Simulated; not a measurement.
# Ba3In2O6, a composed functional: a self-consistent calculation at fixed positions

Program: an electronic-structure code (development build), plane waves with its own PAW datasets. The cell is a slab in vacuum. It was generated, and needn't be a real material.

## Input

Lengths are in Å, energies in eV and positions fractional. Keys for the starting density, mixing and convergence are left out.

```yaml
crystal:
  lattice:
    - [11.918588, 0.0, 0.0]
    - [-0.753387, -4.179462, 0.0]
    - [0.0, 0.0, 13.762756]
  atoms:
    - { symbol: Ba, position: [0.021499, 0.506586, 0.144044] }
    - { symbol: Ba, position: [0.387133, 0.669716, 0.099029] }
    - { symbol: Ba, position: [0.672456, 0.336969, 0.209627] }
    - { symbol: In, position: [0.80453, 0.901696, 0.033646] }
    - { symbol: In, position: [0.271791, 0.124968, 0.275917] }
    - { symbol: O, position: [0.873935, 0.934993, 0.182005] }
    - { symbol: O, position: [0.83621, 0.370088, 0.027369] }
    - { symbol: O, position: [0.178208, 0.123739, 0.127538] }
    - { symbol: O, position: [0.216771, 0.586347, 0.278954] }
    - { symbol: O, position: [0.6095, 0.801172, 0.063034] }
    - { symbol: O, position: [0.456647, 0.188077, 0.232314] }
kpoints:
  mp_grid: { grid: [2, 4, 1], shift: [0.5, 0.5, 0.0] }
magnetization:
  spin_polarized: false
scf:
  occupations: { method: fermi_dirac }
  lower_state_search: "off"
hamiltonian:
  pseudopotentials: { kind: paw }
  xc: { exchange: r2scan, correlation: pbe }
basis:
  ecutwfc: 500
```

## Result

- Free energy: -32529.6635 eV per cell, -2957.2421 eV per atom (its zero depends on the PAW datasets)
- Energy extrapolated to zero smearing: -32529.6631 eV per cell
- Valence electrons: 92
- k-points at the start of the run: 4
- Spin: not polarised

Electrons near each atom are the smooth valence density's integral over a sphere (radii in Å: Ba 1.40, In 1.40, O 0.95). The spheres may overlap, only waves up to 11 Å⁻¹ are summed, and the values aren't ionic charges.

| Atom | Electrons |
|---|---|
| Ba 1 | 7.35 |
| Ba 2 | 7.31 |
| Ba 3 | 7.31 |
| In 4 | 11.45 |
| In 5 | 11.26 |
| O 6 | 5.58 |
| O 7 | 5.65 |
| O 8 | 5.54 |
| O 9 | 5.55 |
| O 10 | 5.53 |
| O 11 | 5.57 |

Long-wave Fourier components of the smooth valence density, as its integral over the cell times exp(-iG·r), in electrons:

| h k l | d, Å | Re | Im |
|---|---|---|---|
| 0 0 1 | 13.763 | 43.7 | -61.9 |
| 1 0 0 | 11.729 | 1.11 | 0.62 |
| 1 0 1 | 8.927 | -6.72 | 19.0 |
| 1 0 -1 | 8.927 | 15.9 | 15.5 |
| 0 0 2 | 6.881 | -12.3 | -35.8 |
| 1 0 2 | 5.935 | 14.7 | 20.4 |
| 1 0 -2 | 5.935 | -3.81 | 28.3 |
| 2 0 0 | 5.865 | -20.2 | 10.1 |
| 2 0 1 | 5.395 | -2.37 | 20.8 |
| 2 0 -1 | 5.395 | -7.90 | -4.06 |
| 0 0 3 | 4.588 | -0.60 | -1.18 |
| 2 0 2 | 4.464 | 4.54 | 2.05 |
| 2 0 -2 | 4.464 | 0.03 | 9.37 |
| 1 0 3 | 4.272 | 10.6 | -1.11 |

This state isn't known to be the ground state.
